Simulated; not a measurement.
# CuNa2Te2, PBE: a self-consistent calculation at fixed positions

Program: an electronic-structure code (development build), plane waves with its own PAW datasets. The cell is a crystal's, with a point defect. It was generated, and needn't be a real material.

## Input

Lengths are in Å, energies in eV and positions fractional. Keys for the starting density, mixing and convergence are left out.

```yaml
crystal:
  lattice:
    - [4.358276, -0.015499, -0.01438]
    - [-0.015499, 4.355234, -0.04395]
    - [-0.023343, -0.071343, 7.023655]
  atoms:
    - { symbol: Cu, position: [0.279949, 0.788844, 0.51326] }
    - { symbol: Na, position: [0.287642, 0.223184, 0.12472] }
    - { symbol: Na, position: [0.70138, 0.816838, 0.802282] }
    - { symbol: Te, position: [0.167806, 0.274491, 0.71656] }
    - { symbol: Te, position: [0.724841, 0.80361, 0.269436] }
kpoints:
  mp_grid: { grid: [4, 4, 3], shift: [0.0, 0.5, 0.0] }
magnetization:
  spin_polarized: false
scf:
  occupations: { method: fermi_dirac }
  lower_state_search: "off"
hamiltonian:
  pseudopotentials: { kind: paw }
  xc: pbe
basis:
  ecutwfc: 420
```

## Result

- Free energy: -23560.1200 eV per cell, -4712.0240 eV per atom (its zero depends on the PAW datasets)
- Energy extrapolated to zero smearing: -23560.0649 eV per cell
- Valence electrons: 69
- k-points at the start of the run: 24
- Spin: not polarised

Electrons near each atom are the smooth valence density's integral over a sphere (radii in Å: Cu 1.40, Na 1.40, Te 1.40). The spheres may overlap, only waves up to 11 Å⁻¹ are summed, and the values aren't ionic charges.

| Atom | Electrons |
|---|---|
| Cu 1 | 18.40 |
| Na 2 | 8.31 |
| Na 3 | 8.32 |
| Te 4 | 14.18 |
| Te 5 | 14.11 |

Long-wave Fourier components of the smooth valence density, as its integral over the cell times exp(-iG·r), in electrons:

| h k l | d, Å | Re | Im |
|---|---|---|---|
| 0 0 1 | 7.022 | -14.1 | 3.28 |
| 1 0 0 | 4.358 | -3.08 | -14.9 |
| 0 1 0 | 4.354 | 10.5 | 14.9 |
| 0 1 -1 | 3.735 | -10.8 | -14.1 |
| 1 0 -1 | 3.714 | -10.1 | 7.40 |
| 1 0 1 | 3.692 | 10.3 | 19.3 |
| 0 1 1 | 3.668 | 6.42 | -20.1 |
| 0 0 2 | 3.511 | -10.4 | -7.10 |
| 1 -1 0 | 3.091 | 12.5 | 11.5 |
| 1 1 0 | 3.069 | -18.4 | -6.67 |
| 1 -1 1 | 2.840 | 10.5 | -3.00 |
| 1 1 -1 | 2.832 | -21.5 | 6.85 |
| 1 -1 -1 | 2.820 | 24.5 | 0.45 |
| 1 1 1 | 2.793 | -11.9 | 6.99 |

This state isn't known to be the ground state.
